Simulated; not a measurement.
# O2N4H8C2, PBE: a self-consistent calculation at fixed positions

Program: an electronic-structure code (development build), plane waves with its own PAW datasets. The cell is strained, with displaced atoms. It was generated, and needn't be a real material.

## Input

Lengths are in Å, energies in eV and positions fractional. Keys for the starting density, mixing and convergence are left out.

```yaml
crystal:
  lattice:
    - [5.663414, -0.09119, 0.075034]
    - [-0.09119, 5.301169, -0.037721]
    - [0.063035, -0.031689, 4.669187]
  atoms:
    - { symbol: O, position: [0.003, 0.507313, 0.603875] }
    - { symbol: O, position: [0.49354, 0.00073, 0.395899] }
    - { symbol: "N", position: [0.147319, 0.646775, 0.178137] }
    - { symbol: "N", position: [0.653033, 0.856253, 0.815777] }
    - { symbol: "N", position: [0.849757, 0.364114, 0.174242] }
    - { symbol: "N", position: [0.355671, 0.141609, 0.810114] }
    - { symbol: H, position: [0.271989, 0.758236, 0.271107] }
    - { symbol: H, position: [0.758203, 0.736379, 0.736989] }
    - { symbol: H, position: [0.747274, 0.243525, 0.289021] }
    - { symbol: H, position: [0.24254, 0.256036, 0.71055] }
    - { symbol: H, position: [0.142792, 0.647357, 0.966679] }
    - { symbol: H, position: [0.639338, 0.862428, 0.038161] }
    - { symbol: H, position: [0.851917, 0.365566, 0.974562] }
    - { symbol: H, position: [0.34673, 0.148789, 0.039537] }
    - { symbol: C, position: [0.005399, 0.500439, 0.322989] }
    - { symbol: C, position: [0.493621, 0.987482, 0.680703] }
kpoints:
  mp_grid: { grid: [3, 4, 4], shift: [0.0, 0.0, 0.5] }
magnetization:
  spin_polarized: false
scf:
  occupations: { method: cold, width: 0.0123 }
  lower_state_search: "off"
hamiltonian:
  pseudopotentials: { kind: paw }
  xc: pbe
basis:
  ecutwfc: 420
```

## Result

- Free energy: -3302.1849 eV per cell, -206.3866 eV per atom (its zero depends on the PAW datasets)
- Energy extrapolated to zero smearing: -3302.1849 eV per cell
- Valence electrons: 48
- k-points at the start of the run: 24
- Spin: not polarised

Electrons near each atom are the smooth valence density's integral over a sphere (radii in Å: O 0.95, N 1.02, H 0.66, C 1.06). The spheres may overlap, only waves up to 11 Å⁻¹ are summed, and the values aren't ionic charges.

| Atom | Electrons |
|---|---|
| O 1 | 5.90 |
| O 2 | 5.88 |
| N 3 | 5.78 |
| N 4 | 5.69 |
| N 5 | 5.77 |
| N 6 | 5.68 |
| H 7 | 0.96 |
| H 8 | 1.08 |
| H 9 | 0.98 |
| H 10 | 0.93 |
| H 11 | 1.00 |
| H 12 | 0.91 |
| H 13 | 1.12 |
| H 14 | 0.85 |
| C 15 | 5.63 |
| C 16 | 5.52 |

Long-wave Fourier components of the smooth valence density, as its integral over the cell times exp(-iG·r), in electrons:

| h k l | d, Å | Re | Im |
|---|---|---|---|
| 1 0 0 | 5.660 | -0.02 | -0.36 |
| 0 1 0 | 5.299 | -0.11 | 0.72 |
| 0 0 1 | 4.668 | -1.55 | 0.15 |
| 1 -1 0 | 3.933 | -22.5 | -0.61 |
| 1 1 0 | 3.806 | -22.1 | -0.08 |
| 1 0 1 | 3.648 | 0.12 | -5.81 |
| 1 0 -1 | 3.555 | 0.39 | 6.84 |
| 0 1 -1 | 3.526 | -0.14 | -6.68 |
| 0 1 1 | 3.480 | -0.46 | 6.69 |
| 1 -1 1 | 3.050 | 5.67 | 10.0 |
| 1 -1 -1 | 2.967 | 5.87 | -9.52 |
| 1 1 1 | 2.962 | 5.95 | -9.76 |
| 1 1 -1 | 2.938 | 6.34 | 9.53 |
| 2 0 0 | 2.830 | 6.03 | 0.35 |

This state isn't known to be the ground state.
